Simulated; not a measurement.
# O3PbTi, B3LYP5: a self-consistent calculation at fixed positions

Program: an electronic-structure code (development build), plane waves with its own PAW datasets. The cell is strained, with displaced atoms. It was generated, and needn't be a real material.

## Input

Lengths are in Å, energies in eV and positions fractional. Keys for the starting density, mixing and convergence are left out.

```yaml
crystal:
  lattice:
    - [3.91295476, -0.02354559, -0.08652107]
    - [-0.02354559, 3.97048606, 0.03256674]
    - [-0.09163844, 0.03449293, 4.11950652]
  atoms:
    - { symbol: O, position: [0.49146301, 0.99782446, 0.61376181] }
    - { symbol: O, position: [0.00111036, 0.50190499, 0.62138139] }
    - { symbol: O, position: [0.49925918, 0.50217857, 0.12923348] }
    - { symbol: Pb, position: [0.00277527, 0.00237369, 0.99876864] }
    - { symbol: Ti, position: [0.50314911, 0.49398587, 0.53369843], spin: 1.0 }
kpoints:
  mp_grid: { grid: [3, 3, 3], shift: [0, 0, 0] }
magnetization:
  spin_polarized: true
scf:
  occupations: { method: fermi_dirac }
hamiltonian:
  pseudopotentials: { kind: paw }
  xc: b3lyp5
basis:
  ecutwfc: 420
```

## Result

The hybrid ran on the mesh above. Its free energy and density were then corrected to a 5×5×5 mesh, by adding the change that a BLYP run showed between the two meshes.

- Free energy: -16125.2286 eV per cell, -3225.0457 eV per atom (its zero depends on the PAW datasets)
- Valence electrons: 44
- k-points at the start of the run: 14
- Spin: collinear, with every site's spin moment under 0.01 μB

Electrons near each atom are the smooth valence density's integral over a sphere (radii in Å: O 0.95, Pb 1.40, Ti 1.40). The spheres may overlap, only waves up to 11 Å⁻¹ are summed, and the values aren't ionic charges.

| Atom | Electrons |
|---|---|
| O 1 | 5.74 |
| O 2 | 5.76 |
| O 3 | 5.81 |
| Pb 4 | 11.82 |
| Ti 5 | 12.22 |

Long-wave Fourier components of the smooth valence density, as the integral over the cell of the density times exp(-iG·r), in electrons:

| h k l | d, Å | Re | Im |
|---|---|---|---|
| 0 0 1 | 4.116 | -3.12 | 5.11 |
| 0 1 0 | 3.970 | -4.33 | -0.26 |
| 1 0 0 | 3.910 | -4.32 | -0.33 |
| 1 0 -1 | 2.900 | 11.0 | -2.05 |
| 0 1 1 | 2.881 | 10.8 | 1.75 |
| 0 1 -1 | 2.835 | 10.5 | -1.51 |
| 1 -1 0 | 2.802 | 9.30 | -0.53 |
| 1 0 1 | 2.774 | 10.7 | 1.84 |
| 1 1 0 | 2.770 | 9.21 | -0.35 |
| 1 -1 -1 | 2.364 | 7.86 | 7.09 |
| 1 1 -1 | 2.320 | 7.80 | 6.29 |
| 1 1 1 | 2.277 | 7.73 | -6.47 |
| 1 -1 1 | 2.271 | 7.87 | -5.83 |
| 0 0 2 | 2.058 | 9.36 | -11.5 |

This state isn't known to be the ground state. A hybrid can settle in a wrong state on a partly filled d or f shell, so these values are doubtful.
